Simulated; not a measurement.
# NaI2, RPBE: a self-consistent calculation at fixed positions

Program: an electronic-structure code (development build), plane waves with its own PAW datasets. The cell is a known structure type with other elements put in, at an estimated volume. It was generated, and needn't be a real material.

## Input

Lengths are in Å, energies in eV and positions fractional. Keys for the starting density, mixing and convergence are left out.

```yaml
crystal:
  lattice:
    - [4.270137, 0.0, 0.0]
    - [-2.135068, 3.698051, 0.0]
    - [0.0, 0.0, 7.000561]
  atoms:
    - { symbol: Na, position: [0.0, 0.0, 0.0] }
    - { symbol: I, position: [0.33333, 0.66667, 0.25] }
    - { symbol: I, position: [0.66667, 0.33333, 0.75] }
kpoints:
  mp_grid: { grid: [5, 5, 3], shift: [0.0, 0.0, 0.5] }
magnetization:
  spin_polarized: false
scf:
  occupations: { method: fermi_dirac }
  lower_state_search: "off"
hamiltonian:
  pseudopotentials: { kind: paw }
  xc: rpbe
basis:
  ecutwfc: 420
```

## Result

- Free energy: -16534.7667 eV per cell, -5511.5889 eV per atom (its zero depends on the PAW datasets)
- Energy extrapolated to zero smearing: -16534.6895 eV per cell
- Valence electrons: 43
- k-points at the start of the run: 12
- Spin: not polarised

Electrons near each atom are the smooth valence density's integral over a sphere (radii in Å: Na 1.40, I 1.40). The spheres may overlap, only waves up to 11 Å⁻¹ are summed, and the values aren't ionic charges.

| Atom | Electrons |
|---|---|
| Na 1 | 8.33 |
| I 2 | 15.03 |
| I 3 | 15.03 |

Long-wave Fourier components of the smooth valence density, as its integral over the cell times exp(-iG·r), in electrons:

| h k l | d, Å | Re | Im |
|---|---|---|---|
| 0 0 1 | 7.001 | 8.26 | 0.00 |
| 1 0 0 | 3.698 | -4.68 | 0.00 |
| 0 1 0 | 3.698 | -4.68 | 0.00 |
| 1 -1 0 | 3.698 | -4.68 | 0.00 |
| 0 0 2 | 3.500 | -15.8 | 0.00 |
| 0 1 1 | 3.270 | 25.6 | 0.00 |
| 0 1 -1 | 3.270 | -11.9 | 0.00 |
| 1 0 1 | 3.270 | -11.9 | 0.00 |
| 1 0 -1 | 3.270 | 25.6 | 0.00 |
| 1 -1 1 | 3.270 | 25.6 | 0.00 |
| 1 -1 -1 | 3.270 | -11.9 | 0.00 |
| 0 1 2 | 2.542 | 14.8 | 0.00 |
| 0 1 -2 | 2.542 | 14.7 | 0.00 |
| 1 0 2 | 2.542 | 14.7 | 0.00 |

This state isn't known to be the ground state.
